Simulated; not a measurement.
# LuGe3TlC, PBE: a self-consistent calculation at fixed positions

Program: an electronic-structure code (development build), plane waves with its own PAW datasets. The cell is a stack of two films. It was generated, and needn't be a real material.

## Input

Lengths are in Å, energies in eV and positions fractional. Keys for the starting density, mixing and convergence are left out.

```yaml
crystal:
  lattice:
    - [3.992103, -0.028519, 0.144515]
    - [0.028519, -3.974697, -0.135395]
    - [0.314335, 0.294498, 9.040002]
  atoms:
    - { symbol: Lu, position: [0.398388, 0.196058, 0.379169] }
    - { symbol: Ge, position: [0.384043, 0.707912, 0.142377] }
    - { symbol: Ge, position: [0.857195, 0.701046, 0.366793] }
    - { symbol: Ge, position: [0.876172, 0.223172, 0.115456] }
    - { symbol: Tl, position: [0.405059, 0.409324, 0.791025] }
    - { symbol: C, position: [0.909498, 0.921552, 0.596236] }
kpoints:
  mp_grid: { grid: [5, 5, 2], shift: [0.0, 0.0, 0.5] }
magnetization:
  spin_polarized: false
scf:
  occupations: { method: fermi_dirac }
  lower_state_search: "off"
hamiltonian:
  pseudopotentials: { kind: paw }
  xc: pbe
basis:
  ecutwfc: 420
```

## Result

- Free energy: -39308.2755 eV per cell, -6551.3793 eV per atom (its zero depends on the PAW datasets)
- Energy extrapolated to zero smearing: -39308.2278 eV per cell
- Valence electrons: 84
- k-points at the start of the run: 25
- Spin: not polarised

Electrons near each atom are the smooth valence density's integral over a sphere (radii in Å: Lu 1.40, Ge 1.40, Tl 1.40, C 1.06). The spheres may overlap, only waves up to 11 Å⁻¹ are summed, and the values aren't ionic charges.

| Atom | Electrons |
|---|---|
| Lu 1 | 22.97 |
| Ge 2 | 12.81 |
| Ge 3 | 13.07 |
| Ge 4 | 12.70 |
| Tl 5 | 11.11 |
| C 6 | 3.16 |

Long-wave Fourier components of the smooth valence density, as its integral over the cell times exp(-iG·r), in electrons:

| h k l | d, Å | Re | Im |
|---|---|---|---|
| 0 0 1 | 9.007 | -7.91 | -31.6 |
| 0 0 2 | 4.504 | -8.45 | 11.0 |
| 1 0 0 | 3.984 | -14.1 | -6.00 |
| 0 1 0 | 3.968 | -2.58 | -11.5 |
| 1 0 1 | 3.744 | 5.14 | 2.79 |
| 0 1 -1 | 3.725 | -6.55 | 8.89 |
| 1 0 -1 | 3.551 | 2.20 | -0.22 |
| 0 1 1 | 3.544 | -6.70 | -3.69 |
| 1 0 2 | 3.096 | 13.3 | -7.62 |
| 0 1 -2 | 3.082 | -2.46 | -0.09 |
| 0 0 3 | 3.002 | 0.80 | -33.6 |
| 1 0 -2 | 2.883 | 0.54 | 16.2 |
| 0 1 2 | 2.882 | 16.0 | -2.32 |
| 1 1 0 | 2.837 | -3.49 | 9.78 |

This state isn't known to be the ground state.
